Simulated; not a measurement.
# SmO6Ba2Re, PBE: a self-consistent calculation at fixed positions

Program: an electronic-structure code (development build), plane waves with its own PAW datasets. The cell is strained, with displaced atoms. It was generated, and needn't be a real material.

## Input

Lengths are in Å, energies in eV and positions fractional. Keys for the starting density, mixing and convergence are left out.

```yaml
crystal:
  lattice:
    - [0.247185, 4.289085, 4.194458]
    - [4.286308, 0.090018, 4.351626]
    - [4.212004, 4.371949, 0.164322]
  atoms:
    - { symbol: Sm, position: [0.498396, 0.509107, 0.510175] }
    - { symbol: O, position: [0.755978, 0.222004, 0.261299] }
    - { symbol: O, position: [0.263499, 0.771821, 0.218697] }
    - { symbol: O, position: [0.262732, 0.761113, 0.738844] }
    - { symbol: O, position: [0.742698, 0.242201, 0.754044] }
    - { symbol: O, position: [0.240093, 0.240703, 0.766304] }
    - { symbol: O, position: [0.725567, 0.756993, 0.269188] }
    - { symbol: Ba, position: [0.2633, 0.248043, 0.229902] }
    - { symbol: Ba, position: [0.745079, 0.754898, 0.749957] }
    - { symbol: Re, position: [0.998088, 0.006967, 0.994505] }
kpoints:
  mp_grid: { grid: [4, 4, 4], shift: [0.0, 0.0, 0.5] }
magnetization:
  spin_polarized: false
scf:
  occupations: { method: fermi_dirac }
  lower_state_search: "off"
hamiltonian:
  pseudopotentials: { kind: paw }
  xc: pbe
basis:
  ecutwfc: 420
```

## Result

- Free energy: -34421.1029 eV per cell, -3442.1103 eV per atom (its zero depends on the PAW datasets)
- Energy extrapolated to zero smearing: -34420.7865 eV per cell
- Valence electrons: 87
- k-points at the start of the run: 32
- Spin: not polarised

Electrons near each atom are the smooth valence density's integral over a sphere (radii in Å: Sm 1.40, O 0.95, Ba 1.40, Re 1.40). The spheres may overlap, only waves up to 11 Å⁻¹ are summed, and the values aren't ionic charges.

| Atom | Electrons |
|---|---|
| Sm 1 | 14.50 |
| O 2 | 5.68 |
| O 3 | 5.64 |
| O 4 | 5.74 |
| O 5 | 5.68 |
| O 6 | 5.68 |
| O 7 | 5.70 |
| Ba 8 | 7.38 |
| Ba 9 | 7.38 |
| Re 10 | 13.79 |

Long-wave Fourier components of the smooth valence density, as its integral over the cell times exp(-iG·r), in electrons:

| h k l | d, Å | Re | Im |
|---|---|---|---|
| 1 1 1 | 5.043 | -0.58 | 1.34 |
| 0 1 0 | 4.903 | 2.47 | 0.23 |
| 0 0 1 | 4.780 | 0.39 | 1.29 |
| 1 0 0 | 4.656 | -2.89 | 0.01 |
| 1 0 1 | 4.283 | 21.4 | -1.91 |
| 1 1 0 | 4.181 | 21.2 | -2.39 |
| 0 1 1 | 4.114 | 21.2 | -3.23 |
| 1 2 1 | 3.053 | 15.0 | -2.40 |
| 1 1 2 | 3.030 | 14.6 | -2.49 |
| 0 1 -1 | 2.993 | 14.6 | -0.51 |
| 2 1 1 | 2.991 | 14.5 | -2.35 |
| 1 -1 0 | 2.908 | 13.8 | 2.55 |
| 1 0 -1 | 2.825 | 13.2 | -2.39 |
| 2 1 2 | 2.617 | -0.23 | 1.59 |

This state isn't known to be the ground state.
